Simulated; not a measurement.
# Al2InTe4, PBE: a self-consistent calculation at fixed positions

Program: an electronic-structure code (development build), plane waves with its own PAW datasets. The cell is a known structure type with other elements put in, at an estimated volume. It was generated, and needn't be a real material.

## Input

Lengths are in Å, energies in eV and positions fractional. Keys for the starting density, mixing and convergence are left out.

```yaml
crystal:
  lattice:
    - [0.0, 6.032904, 0.0]
    - [6.032904, 0.0, 0.0]
    - [3.016452, 3.016452, -6.144058]
  atoms:
    - { symbol: Al, position: [0.5, 0.5, 0.0] }
    - { symbol: In, position: [0.0, 0.0, 0.0] }
    - { symbol: Al, position: [0.75, 0.25, 0.5] }
    - { symbol: Te, position: [0.375, 0.375, 0.75] }
    - { symbol: Te, position: [0.625, 0.125, 0.25] }
    - { symbol: Te, position: [0.875, 0.875, 0.75] }
    - { symbol: Te, position: [0.125, 0.625, 0.25] }
kpoints:
  mp_grid: { grid: [4, 4, 3], shift: [0.0, 0.0, 0.0] }
magnetization:
  spin_polarized: false
scf:
  occupations: { method: fermi_dirac }
  lower_state_search: "off"
hamiltonian:
  pseudopotentials: { kind: paw }
  xc: pbe
basis:
  ecutwfc: 420
```

## Result

- Free energy: -34593.6000 eV per cell, -4941.9429 eV per atom (its zero depends on the PAW datasets)
- Energy extrapolated to zero smearing: -34593.5398 eV per cell
- Valence electrons: 83
- k-points at the start of the run: 26
- Spin: not polarised

Electrons near each atom are the smooth valence density's integral over a sphere (radii in Å: Al 1.40, In 1.40, Te 1.40). The spheres may overlap, only waves up to 11 Å⁻¹ are summed, and the values aren't ionic charges.

| Atom | Electrons |
|---|---|
| Al 1 | 2.10 |
| In 2 | 11.75 |
| Al 3 | 2.08 |
| Te 4 | 14.26 |
| Te 5 | 14.26 |
| Te 6 | 14.26 |
| Te 7 | 14.25 |

Long-wave Fourier components of the smooth valence density, as its integral over the cell times exp(-iG·r), in electrons:

| h k l | d, Å | Re | Im |
|---|---|---|---|
| 0 0 1 | 6.144 | 11.1 | 0.00 |
| 0 1 0 | 5.415 | 8.89 | -1.67 |
| 0 1 1 | 5.415 | 8.89 | 1.67 |
| 1 0 0 | 5.415 | 8.89 | 1.67 |
| 1 0 1 | 5.415 | 8.89 | -1.67 |
| 1 1 1 | 4.266 | 9.48 | 0.00 |
| 1 -1 0 | 4.266 | 9.49 | 0.00 |
| 1 1 0 | 3.504 | 10.1 | 42.6 |
| 1 1 2 | 3.504 | 10.2 | -42.6 |
| 1 -1 1 | 3.504 | 10.1 | 42.6 |
| 1 -1 -1 | 3.504 | 10.1 | -42.6 |
| 0 1 2 | 3.389 | 7.60 | -0.59 |
| 0 1 -1 | 3.389 | 7.60 | 0.59 |
| 1 0 2 | 3.389 | 7.60 | 0.58 |

This state isn't known to be the ground state.
